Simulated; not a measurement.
# Cl6Cs2Pd, a composed functional: a self-consistent calculation at fixed positions

Program: an electronic-structure code (development build), plane waves with its own PAW datasets. The cell is a known structure type with other elements put in, at an estimated volume. It was generated, and needn't be a real material.

## Input

Lengths are in Å, energies in eV and positions fractional. Keys for the starting density, mixing and convergence are left out.

```yaml
crystal:
  lattice:
    - [0.0, 4.897459, 4.897459]
    - [4.897459, 0.0, 4.897459]
    - [4.897459, 4.897459, 0.0]
  atoms:
    - { symbol: Cl, position: [0.76037, 0.23963, 0.23963] }
    - { symbol: Cl, position: [0.23963, 0.76037, 0.23963] }
    - { symbol: Cl, position: [0.23963, 0.76037, 0.76037] }
    - { symbol: Cl, position: [0.76037, 0.23963, 0.76037] }
    - { symbol: Cl, position: [0.23963, 0.23963, 0.76037] }
    - { symbol: Cl, position: [0.76037, 0.76037, 0.23963] }
    - { symbol: Cs, position: [0.25, 0.25, 0.25] }
    - { symbol: Cs, position: [0.75, 0.75, 0.75] }
    - { symbol: Pd, position: [0.0, 0.0, 0.0] }
kpoints:
  mp_grid: { grid: [3, 3, 3], shift: [0.0, 0.0, 0.0] }
magnetization:
  spin_polarized: false
scf:
  occupations: { method: fermi_dirac, width: 0.0355 }
  lower_state_search: "off"
hamiltonian:
  pseudopotentials: { kind: paw }
  xc: { exchange: { rpw86: 0.74, rpbe: 0.26 }, correlation: pbesol }
basis:
  ecutwfc: 420
```

## Result

- Free energy: -25045.2682 eV per cell, -2782.8076 eV per atom (its zero depends on the PAW datasets)
- Energy extrapolated to zero smearing: -25045.2682 eV per cell
- Valence electrons: 78
- k-points at the start of the run: 4
- Spin: not polarised

Electrons near each atom are the smooth valence density's integral over a sphere (radii in Å: Cl 1.28, Cs 1.40, Pd 1.40). The spheres may overlap, only waves up to 11 Å⁻¹ are summed, and the values aren't ionic charges.

| Atom | Electrons |
|---|---|
| Cl 1 | 6.20 |
| Cl 2 | 6.20 |
| Cl 3 | 6.20 |
| Cl 4 | 6.20 |
| Cl 5 | 6.20 |
| Cl 6 | 6.20 |
| Cs 7 | 6.71 |
| Cs 8 | 6.71 |
| Pd 9 | 17.41 |

Long-wave Fourier components of the smooth valence density, as its integral over the cell times exp(-iG·r), in electrons:

| h k l | d, Å | Re | Im |
|---|---|---|---|
| 0 0 1 | 5.655 | 17.8 | 0.00 |
| 0 1 0 | 5.655 | 17.8 | 0.00 |
| 1 0 0 | 5.655 | 17.8 | 0.00 |
| 1 1 1 | 5.655 | 17.8 | 0.00 |
| 0 1 1 | 4.897 | 14.2 | 0.00 |
| 1 0 1 | 4.897 | 14.2 | 0.00 |
| 1 1 0 | 4.897 | 14.2 | 0.00 |
| 0 1 -1 | 3.463 | 12.0 | 0.00 |
| 1 0 -1 | 3.463 | 12.0 | 0.00 |
| 1 1 2 | 3.463 | 12.0 | 0.00 |
| 1 2 1 | 3.463 | 12.0 | 0.00 |
| 1 -1 0 | 3.463 | 12.0 | 0.00 |
| 2 1 1 | 3.463 | 12.0 | 0.00 |
| 0 1 2 | 2.953 | 10.9 | 0.00 |

This state isn't known to be the ground state.
